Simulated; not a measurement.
# Tm2Cr2, r2SCAN +U: a self-consistent calculation at fixed positions

Program: an electronic-structure code (development build), plane waves with its own PAW datasets. The cell is a known structure type with other elements put in, at an estimated volume. It was generated, and needn't be a real material.

## Input

Lengths are in Å, energies in eV and positions fractional. Keys for the starting density, mixing and convergence are left out.

```yaml
crystal:
  lattice:
    - [3.33017957, 3.33017957, 0.0]
    - [3.33017957, -3.33017957, 0.0]
    - [0.0, 0.0, 3.33017957]
  atoms:
    - { symbol: Tm, position: [0.0, 0.5, 0.5], spin: 2.0 }
    - { symbol: Tm, position: [0.5, 0.0, 0.5], spin: -2.0 }
    - { symbol: Cr, position: [0.0, 0.0, 0.0], spin: 3.0 }
    - { symbol: Cr, position: [0.5, 0.5, 0.0], spin: -3.0 }
kpoints:
  mp_grid: { grid: [4, 4, 5], shift: [0.0, 0.0, 0.5] }
magnetization:
  spin_polarized: true
scf:
  occupations: { method: fermi_dirac, width: 0.0203 }
hamiltonian:
  pseudopotentials: { kind: paw }
  xc: r2scan
  hubbard:
    projectors: all-electron-ortho-atomic
    sites:
      - { species: Cr, l: d, u_eff: 1.71 }
      - { species: Tm, l: f, u_eff: 4.89 }
basis:
  ecutwfc: 500
```

## Result

- Free energy: -32607.3953 eV per cell, -8151.8488 eV per atom (its zero depends on the PAW datasets)
- Energy extrapolated to zero smearing: -32607.3951 eV per cell
- Valence electrons: 74
- k-points at the start of the run: 27
- Spin: collinear
- Total spin moment of the cell: about 0.0 μB

Electrons near each atom are the smooth valence density's integral over a sphere (radii in Å: Tm 1.40, Cr 1.40). The spheres may overlap, only waves up to 11 Å⁻¹ are summed, and the values aren't ionic charges. The spin moments are the program's own, from other spheres that don't overlap.

| Atom | Electrons | Spin moment, μB |
|---|---|---|
| Tm 1 | 20.92 | 2.04 |
| Tm 2 | 20.92 | -2.04 |
| Cr 3 | 13.25 | 3.78 |
| Cr 4 | 13.25 | -3.78 |

Long-wave Fourier components of the smooth valence density, as its integral over the cell times exp(-iG·r), in electrons:

| h k l | d, Å | Re | Im |
|---|---|---|---|
| 0 0 1 | 3.330 | -13.0 | 0.00 |
| 1 1 0 | 3.330 | -12.9 | 0.00 |
| 1 -1 0 | 3.330 | -12.9 | 0.00 |
| 0 2 0 | 2.355 | 41.9 | 0.00 |
| 1 1 1 | 2.355 | 41.9 | 0.00 |
| 1 1 -1 | 2.355 | 41.9 | 0.00 |
| 1 -1 1 | 2.355 | 41.9 | 0.00 |
| 1 -1 -1 | 2.355 | 41.9 | 0.00 |
| 2 0 0 | 2.355 | 41.8 | 0.00 |
| 0 2 1 | 1.923 | -9.45 | 0.00 |
| 0 2 -1 | 1.923 | -9.45 | 0.00 |
| 2 0 1 | 1.923 | -9.42 | 0.00 |
| 2 0 -1 | 1.923 | -9.42 | 0.00 |
| 0 0 2 | 1.665 | 29.2 | 0.00 |

This state isn't known to be the ground state. An open f shell has many self-consistent states, and a run often ends in a higher one.
